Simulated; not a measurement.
# GdSn, PBE: a self-consistent calculation at fixed positions

Program: an electronic-structure code (development build), plane waves with its own PAW datasets. The cell is a known structure type with other elements put in, then strained and with its atoms displaced. It was generated, and needn't be a real material.

## Input

Lengths are in Å, energies in eV and positions fractional. Keys for the starting density, mixing and convergence are left out.

```yaml
crystal:
  lattice:
    - [0.003352, 3.118132, 3.086153]
    - [3.099696, 0.018049, 3.071455]
    - [3.096755, 3.100494, 0.02099]
  atoms:
    - { symbol: Gd, position: [0.978448, 0.983102, 0.024394] }
    - { symbol: Sn, position: [0.522769, 0.48975, 0.471455] }
kpoints:
  mp_grid: { grid: [5, 5, 5], shift: [0.0, 0.5, 0.5] }
magnetization:
  spin_polarized: false
scf:
  occupations: { method: fermi_dirac }
  lower_state_search: "off"
hamiltonian:
  pseudopotentials: { kind: paw }
  xc: pbe
basis:
  ecutwfc: 420
```

## Result

- Free energy: -15350.1755 eV per cell, -7675.0878 eV per atom (its zero depends on the PAW datasets)
- Energy extrapolated to zero smearing: -15349.7570 eV per cell
- Valence electrons: 32
- k-points at the start of the run: 63
- Spin: not polarised

Electrons near each atom are the smooth valence density's integral over a sphere (radii in Å: Gd 1.40, Sn 1.40). The spheres may overlap, only waves up to 11 Å⁻¹ are summed, and the values aren't ionic charges.

| Atom | Electrons |
|---|---|
| Gd 1 | 15.86 |
| Sn 2 | 12.40 |

Long-wave Fourier components of the smooth valence density, as its integral over the cell times exp(-iG·r), in electrons:

| h k l | d, Å | Re | Im |
|---|---|---|---|
| 1 1 1 | 3.582 | 2.61 | 0.12 |
| 1 0 0 | 3.577 | 2.59 | 2.98 |
| 0 1 0 | 3.554 | 2.55 | 0.67 |
| 0 0 1 | 3.550 | 2.60 | -3.52 |
| 1 0 1 | 3.100 | 19.1 | 0.12 |
| 0 1 1 | 3.096 | 18.9 | 1.53 |
| 1 1 0 | 3.068 | 18.6 | 1.88 |
| 2 1 1 | 2.193 | 13.2 | 1.44 |
| 1 1 2 | 2.191 | 13.2 | 1.11 |
| 1 -1 0 | 2.191 | 13.3 | -0.97 |
| 1 2 1 | 2.182 | 13.1 | 2.41 |
| 1 0 -1 | 2.177 | 12.7 | 0.32 |
| 0 1 -1 | 2.168 | 12.9 | 1.26 |
| 2 1 2 | 1.874 | 1.29 | -0.22 |

This state isn't known to be the ground state.
